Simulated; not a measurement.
# La2B2Ge6, PBEsol: a self-consistent calculation at fixed positions

Program: an electronic-structure code (development build), plane waves with its own PAW datasets. The cell is a known structure type with other elements put in, at an estimated volume. It was generated, and needn't be a real material.

## Input

Lengths are in Å, energies in eV and positions fractional. Keys for the starting density, mixing and convergence are left out.

```yaml
crystal:
  lattice:
    - [3.066734, 5.311735, 0.0]
    - [-3.066734, 5.311735, 0.0]
    - [0.0, 0.0, 5.703757]
  atoms:
    - { symbol: La, position: [0.3333, 0.3334, 0.75] }
    - { symbol: La, position: [0.6666, 0.6667, 0.25] }
    - { symbol: B, position: [0.0, 0.0, 0.0] }
    - { symbol: B, position: [0.0, 0.0, 0.5] }
    - { symbol: Ge, position: [0.19335, 0.19335, 0.25] }
    - { symbol: Ge, position: [0.80665, 0.3867, 0.75] }
    - { symbol: Ge, position: [0.6133, 0.19335, 0.25] }
    - { symbol: Ge, position: [0.80665, 0.80665, 0.75] }
    - { symbol: Ge, position: [0.19335, 0.6133, 0.25] }
    - { symbol: Ge, position: [0.3867, 0.80665, 0.75] }
kpoints:
  mp_grid: { grid: [4, 4, 3], shift: [0.0, 0.0, 0.0] }
magnetization:
  spin_polarized: false
scf:
  occupations: { method: fermi_dirac }
  lower_state_search: "off"
hamiltonian:
  pseudopotentials: { kind: paw }
  xc: pbesol
basis:
  ecutwfc: 420
```

## Result

- Free energy: -38146.7815 eV per cell, -3814.6781 eV per atom (its zero depends on the PAW datasets)
- Energy extrapolated to zero smearing: -38146.6783 eV per cell
- Valence electrons: 112
- k-points at the start of the run: 14
- Spin: not polarised

Electrons near each atom are the smooth valence density's integral over a sphere (radii in Å: La 1.40, B 1.15, Ge 1.40). The spheres may overlap, only waves up to 11 Å⁻¹ are summed, and the values aren't ionic charges.

| Atom | Electrons |
|---|---|
| La 1 | 8.33 |
| La 2 | 8.33 |
| B 3 | 2.29 |
| B 4 | 2.29 |
| Ge 5 | 13.00 |
| Ge 6 | 13.00 |
| Ge 7 | 13.00 |
| Ge 8 | 13.00 |
| Ge 9 | 13.00 |
| Ge 10 | 13.00 |

Long-wave Fourier components of the smooth valence density, as its integral over the cell times exp(-iG·r), in electrons:

| h k l | d, Å | Re | Im |
|---|---|---|---|
| 0 1 0 | 5.312 | -4.57 | 0.00 |
| 1 0 0 | 5.312 | -4.57 | 0.00 |
| 1 1 0 | 5.312 | -4.57 | 0.00 |
| 0 1 1 | 3.887 | -16.8 | 0.00 |
| 0 1 -1 | 3.887 | 16.8 | 0.00 |
| 1 0 1 | 3.887 | -16.8 | 0.00 |
| 1 0 -1 | 3.887 | 16.8 | 0.00 |
| 1 1 1 | 3.887 | 16.8 | 0.00 |
| 1 1 -1 | 3.887 | -16.8 | 0.00 |
| 1 -1 0 | 3.067 | -3.88 | 0.01 |
| 1 2 0 | 3.067 | -3.88 | 0.00 |
| 2 1 0 | 3.067 | -3.88 | 0.00 |
| 0 0 2 | 2.852 | -61.1 | 0.00 |
| 0 2 0 | 2.656 | -25.5 | 0.00 |

This state isn't known to be the ground state.
